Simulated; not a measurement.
# PtLi2F2Ni3V, r2SCAN: a self-consistent calculation at fixed positions

Program: an electronic-structure code (development build), plane waves with its own PAW datasets. The cell is a stack of two films. It was generated, and needn't be a real material.

## Input

Lengths are in Å, energies in eV and positions fractional. Keys for the starting density, mixing and convergence are left out.

```yaml
crystal:
  lattice:
    - [3.680806, 0.027111, 0.007389]
    - [-0.024208, -3.354605, -0.040488]
    - [0.018851, 0.115684, 9.590848]
  atoms:
    - { symbol: Pt, position: [0.588721, 0.919162, 0.313872] }
    - { symbol: Li, position: [0.572459, 0.959785, 0.039955] }
    - { symbol: Li, position: [0.047152, 0.440974, 0.071678] }
    - { symbol: F, position: [0.56476, 0.460012, 0.171539] }
    - { symbol: F, position: [0.553919, 0.452564, 0.452354] }
    - { symbol: Ni, position: [0.956146, 0.756723, 0.66122] }
    - { symbol: Ni, position: [0.422574, 0.218133, 0.660811] }
    - { symbol: Ni, position: [0.438861, 0.686935, 0.846492] }
    - { symbol: V, position: [0.948019, 0.204287, 0.840024] }
kpoints:
  mp_grid: { grid: [5, 5, 2], shift: [0.0, 0.0, 0.5] }
magnetization:
  spin_polarized: false
scf:
  occupations: { method: fermi_dirac }
  lower_state_search: "off"
hamiltonian:
  pseudopotentials: { kind: paw }
  xc: r2scan
basis:
  ecutwfc: 500
```

## Result

- Free energy: -35014.9823 eV per cell, -3890.5536 eV per atom (its zero depends on the PAW datasets)
- Energy extrapolated to zero smearing: -35014.8736 eV per cell
- Valence electrons: 105
- k-points at the start of the run: 25
- Spin: not polarised

Electrons near each atom are the smooth valence density's integral over a sphere (radii in Å: Pt 1.40, Li 1.40, F 0.96, Ni 1.38, V 1.40). The spheres may overlap, only waves up to 11 Å⁻¹ are summed, and the values aren't ionic charges.

| Atom | Electrons |
|---|---|
| Pt 1 | 16.87 |
| Li 2 | 3.37 |
| Li 3 | 3.01 |
| F 4 | 6.77 |
| F 5 | 6.70 |
| Ni 6 | 17.76 |
| Ni 7 | 17.78 |
| Ni 8 | 17.98 |
| V 9 | 12.43 |

Long-wave Fourier components of the smooth valence density, as its integral over the cell times exp(-iG·r), in electrons:

| h k l | d, Å | Re | Im |
|---|---|---|---|
| 0 0 1 | 9.589 | -6.68 | 28.7 |
| 0 0 2 | 4.794 | -29.0 | 1.93 |
| 1 0 0 | 3.680 | -25.2 | 5.78 |
| 1 0 1 | 3.440 | 15.7 | 9.56 |
| 1 0 -1 | 3.432 | -9.82 | -15.3 |
| 0 1 0 | 3.354 | 0.17 | 7.49 |
| 0 0 3 | 3.196 | 9.44 | 4.53 |
| 0 1 -1 | 3.190 | -4.23 | 3.64 |
| 0 1 1 | 3.142 | -5.34 | -0.69 |
| 1 0 2 | 2.925 | 1.66 | -12.7 |
| 1 0 -2 | 2.914 | 8.12 | 9.87 |
| 0 1 -2 | 2.780 | 0.74 | -7.82 |
| 0 1 2 | 2.717 | -15.9 | -2.54 |
| 1 -1 0 | 2.497 | 8.04 | 0.07 |

This state isn't known to be the ground state.
